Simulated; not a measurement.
# Ir2Mn6N2, PBE: a self-consistent calculation at fixed positions

Program: an electronic-structure code (development build), plane waves with its own PAW datasets. The cell is a slab in vacuum. It was generated, and needn't be a real material.

## Input

Lengths are in Å, energies in eV and positions fractional. Keys for the starting density, mixing and convergence are left out.

```yaml
crystal:
  lattice:
    - [3.891546, 0.0, 0.0]
    - [-0.008662, 3.913665, 0.0]
    - [0.0, 0.0, 17.283749]
  atoms:
    - { symbol: Ir, position: [0.991194, 0.99917, 0.163126] }
    - { symbol: Ir, position: [0.971888, 0.020316, 0.391029] }
    - { symbol: Mn, position: [0.513008, 0.504033, 0.173409] }
    - { symbol: Mn, position: [0.469349, 0.485248, 0.391287] }
    - { symbol: Mn, position: [0.998954, 0.539738, 0.048815] }
    - { symbol: Mn, position: [0.974099, 0.462554, 0.277754] }
    - { symbol: Mn, position: [0.50771, 0.00592, 0.052136] }
    - { symbol: Mn, position: [0.522692, 0.004319, 0.283077] }
    - { symbol: "N", position: [0.520987, 0.503359, 0.062948] }
    - { symbol: "N", position: [0.492433, 0.495479, 0.282162] }
kpoints:
  mp_grid: { grid: [5, 5, 1], shift: [0.0, 0.0, 0.0] }
magnetization:
  spin_polarized: false
scf:
  occupations: { method: fermi_dirac, width: 0.0591 }
  lower_state_search: "off"
hamiltonian:
  pseudopotentials: { kind: paw }
  xc: pbe
basis:
  ecutwfc: 420
```

## Result

- Free energy: -48026.2711 eV per cell, -4802.6271 eV per atom (its zero depends on the PAW datasets)
- Energy extrapolated to zero smearing: -48026.1629 eV per cell
- Valence electrons: 134
- k-points at the start of the run: 13
- Spin: not polarised

Electrons near each atom are the smooth valence density's integral over a sphere (radii in Å: Ir 1.40, Mn 1.40, N 1.02). The spheres may overlap, only waves up to 11 Å⁻¹ are summed, and the values aren't ionic charges.

| Atom | Electrons |
|---|---|
| Ir 1 | 15.83 |
| Ir 2 | 15.73 |
| Mn 3 | 15.16 |
| Mn 4 | 14.60 |
| Mn 5 | 14.73 |
| Mn 6 | 15.11 |
| Mn 7 | 14.73 |
| Mn 8 | 15.06 |
| N 9 | 5.03 |
| N 10 | 5.21 |

Long-wave Fourier components of the smooth valence density, as its integral over the cell times exp(-iG·r), in electrons:

| h k l | d, Å | Re | Im |
|---|---|---|---|
| 0 0 1 | 17.284 | 17.2 | -92.3 |
| 0 0 2 | 8.642 | -13.9 | -4.09 |
| 0 0 3 | 5.761 | 19.3 | -23.8 |
| 0 0 4 | 4.321 | -7.25 | -15.6 |
| 0 1 0 | 3.914 | -6.32 | -2.96 |
| 1 0 0 | 3.892 | -6.92 | 6.21 |
| 0 1 1 | 3.817 | -6.08 | 9.83 |
| 0 1 -1 | 3.817 | 1.38 | 0.67 |
| 1 0 1 | 3.796 | 3.39 | 6.60 |
| 1 0 -1 | 3.796 | -6.84 | -3.95 |
| 0 1 2 | 3.565 | 7.32 | 4.89 |
| 0 1 -2 | 3.565 | -3.28 | 3.56 |
| 1 0 2 | 3.548 | 3.07 | -2.95 |
| 1 0 -2 | 3.548 | 1.09 | -3.18 |

This state isn't known to be the ground state.
